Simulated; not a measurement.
# Ge4Se8Tl4, r2SCAN: a self-consistent calculation at fixed positions

Program: an electronic-structure code (development build), plane waves with its own PAW datasets. The cell is a known structure type with other elements put in, then strained and with its atoms displaced. It was generated, and needn't be a real material.

## Input

Lengths are in Å, energies in eV and positions fractional. Keys for the starting density, mixing and convergence are left out.

```yaml
crystal:
  lattice:
    - [8.83112, -0.12987, -0.191252]
    - [-0.058233, 4.024476, 0.03428]
    - [4.011132, 0.036567, 11.706326]
  atoms:
    - { symbol: Ge, position: [0.578192, 0.229289, 0.626879] }
    - { symbol: Ge, position: [0.39356, 0.729039, 0.400221] }
    - { symbol: Ge, position: [0.188014, 0.243735, 0.888068] }
    - { symbol: Ge, position: [0.825185, 0.781351, 0.113134] }
    - { symbol: Se, position: [0.61509, 0.260754, 0.12343] }
    - { symbol: Se, position: [0.391087, 0.760351, 0.882839] }
    - { symbol: Tl, position: [0.046288, 0.196322, 0.652254] }
    - { symbol: Tl, position: [0.958215, 0.755679, 0.370568] }
    - { symbol: Se, position: [0.647067, 0.272848, 0.397816] }
    - { symbol: Se, position: [0.342667, 0.714411, 0.612979] }
    - { symbol: Tl, position: [0.673625, 0.277721, 0.881401] }
    - { symbol: Tl, position: [0.336826, 0.71477, 0.129852] }
    - { symbol: Se, position: [0.182791, 0.244306, 0.413097] }
    - { symbol: Se, position: [0.790371, 0.778735, 0.623936] }
    - { symbol: Se, position: [0.072997, 0.235019, 0.107253] }
    - { symbol: Se, position: [0.933646, 0.789508, 0.89771] }
kpoints:
  mp_grid: { grid: [2, 5, 2], shift: [0.0, 0.5, 0.5] }
magnetization:
  spin_polarized: false
scf:
  occupations: { method: fermi_dirac }
  lower_state_search: "off"
hamiltonian:
  pseudopotentials: { kind: paw }
  xc: r2scan
basis:
  ecutwfc: 500
```

## Result

- Free energy: -106873.5686 eV per cell, -6679.5980 eV per atom (its zero depends on the PAW datasets)
- Energy extrapolated to zero smearing: -106873.3727 eV per cell
- Valence electrons: 236
- k-points at the start of the run: 10
- Spin: not polarised

Electrons near each atom are the smooth valence density's integral over a sphere (radii in Å: Ge 1.40, Se 1.40, Tl 1.40). The spheres may overlap, only waves up to 11 Å⁻¹ are summed, and the values aren't ionic charges.

| Atom | Electrons |
|---|---|
| Ge 1 | 12.49 |
| Ge 2 | 12.57 |
| Ge 3 | 12.56 |
| Ge 4 | 12.56 |
| Se 5 | 14.92 |
| Se 6 | 14.94 |
| Tl 7 | 11.19 |
| Tl 8 | 11.19 |
| Se 9 | 14.82 |
| Se 10 | 14.92 |
| Tl 11 | 11.19 |
| Tl 12 | 11.18 |
| Se 13 | 14.99 |
| Se 14 | 14.91 |
| Se 15 | 14.94 |
| Se 16 | 14.97 |

Long-wave Fourier components of the smooth valence density, as its integral over the cell times exp(-iG·r), in electrons:

| h k l | d, Å | Re | Im |
|---|---|---|---|
| 0 0 1 | 11.789 | 0.70 | 5.00 |
| 1 0 0 | 8.413 | -2.93 | -2.15 |
| 1 0 1 | 8.112 | 13.2 | 1.66 |
| 1 0 -1 | 6.036 | 12.1 | 5.02 |
| 0 0 2 | 5.895 | 25.2 | -2.34 |
| 1 0 2 | 5.712 | 19.4 | -2.56 |
| 2 0 1 | 4.408 | -7.72 | 1.26 |
| 1 0 -2 | 4.258 | -20.3 | -7.58 |
| 2 0 0 | 4.206 | -7.46 | -1.86 |
| 1 0 3 | 4.066 | 4.75 | 2.74 |
| 2 0 2 | 4.056 | -8.92 | 0.88 |
| 0 1 0 | 4.023 | 4.72 | -0.51 |
| 0 0 3 | 3.930 | -2.52 | -8.03 |
| 0 1 1 | 3.826 | -7.13 | 5.81 |

This state isn't known to be the ground state.
